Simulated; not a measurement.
# Ru2Sb4, r2SCAN +U with spin-orbit coupling: a self-consistent calculation at fixed positions

Program: an electronic-structure code (development build), plane waves with its own PAW datasets. The cell is strained, with displaced atoms. It was generated, and needn't be a real material.

## Input

Lengths are in Å, energies in eV and positions fractional. Keys for the starting density, mixing and convergence are left out.

```yaml
crystal:
  lattice:
    - [6.142956, -0.016592, 0.003871]
    - [-0.018608, 6.864674, -0.025446]
    - [0.002068, -0.01212, 3.201007]
  atoms:
    - { symbol: Ru, position: [0.010156, 0.005903, 0.994964] }
    - { symbol: Ru, position: [0.507462, 0.499212, 0.501809] }
    - { symbol: Sb, position: [0.18475, 0.352862, 0.009932] }
    - { symbol: Sb, position: [0.810826, 0.629438, 0.983745] }
    - { symbol: Sb, position: [0.686832, 0.138269, 0.502149] }
    - { symbol: Sb, position: [0.321457, 0.857073, 0.512536] }
kpoints:
  mp_grid: { grid: [3, 3, 6], shift: [0.5, 0.0, 0.5] }
magnetization:
  noncollinear: true
  spin_orbit: true
scf:
  occupations: { method: gaussian, width: 0.0138 }
hamiltonian:
  pseudopotentials: { kind: paw_fr }
  xc: r2scan
  hubbard:
    projectors: all-electron-ortho-atomic
    sites: [{ species: Ru, l: d, u_eff: 6.98 }]
    double_counting: amf
basis:
  ecutwfc: 500
```

## Result

- Free energy: -37725.0793 eV per cell, -6287.5132 eV per atom (its zero depends on the PAW datasets)
- Energy extrapolated to zero smearing: -37725.0793 eV per cell
- Valence electrons: 92
- k-points at the start of the run: 27
- Spin: spinor wavefunctions, with every site's spin moment under 0.01 μB

Electrons near each atom are the smooth valence density's integral over a sphere (radii in Å: Ru 1.40, Sb 1.40). The spheres may overlap, only waves up to 11 Å⁻¹ are summed, and the values aren't ionic charges.

| Atom | Electrons |
|---|---|
| Ru 1 | 15.11 |
| Ru 2 | 15.17 |
| Sb 3 | 13.20 |
| Sb 4 | 13.22 |
| Sb 5 | 13.19 |
| Sb 6 | 13.19 |

Eigenvalues of the Hubbard occupation matrices (spin and orbital together):

- Ru 1 4d: 0.38 0.38 0.64 0.64 0.76 0.76 0.95 0.95 0.96 0.96
- Ru 2 4d: 0.38 0.38 0.65 0.65 0.76 0.76 0.95 0.95 0.96 0.96

Long-wave Fourier components of the smooth valence density, as its integral over the cell times exp(-iG·r), in electrons:

| h k l | d, Å | Re | Im |
|---|---|---|---|
| 0 1 0 | 6.864 | -0.28 | -1.31 |
| 1 0 0 | 6.143 | -0.64 | 0.18 |
| 1 -1 0 | 4.590 | 13.6 | -0.54 |
| 1 1 0 | 4.565 | 13.6 | -3.47 |
| 0 2 0 | 3.432 | 14.4 | -1.20 |
| 0 0 1 | 3.201 | -0.04 | 1.68 |
| 2 0 0 | 3.071 | -5.17 | -1.92 |
| 1 -2 0 | 3.003 | -31.5 | 3.12 |
| 1 2 0 | 2.989 | 31.8 | 0.92 |
| 0 1 -1 | 2.909 | -1.80 | -1.51 |
| 0 1 1 | 2.893 | -4.78 | -0.68 |
| 1 0 1 | 2.840 | 31.2 | -1.22 |
| 1 0 -1 | 2.837 | 32.7 | -1.15 |
| 2 -1 0 | 2.809 | 19.3 | -0.55 |

This state isn't known to be the ground state.
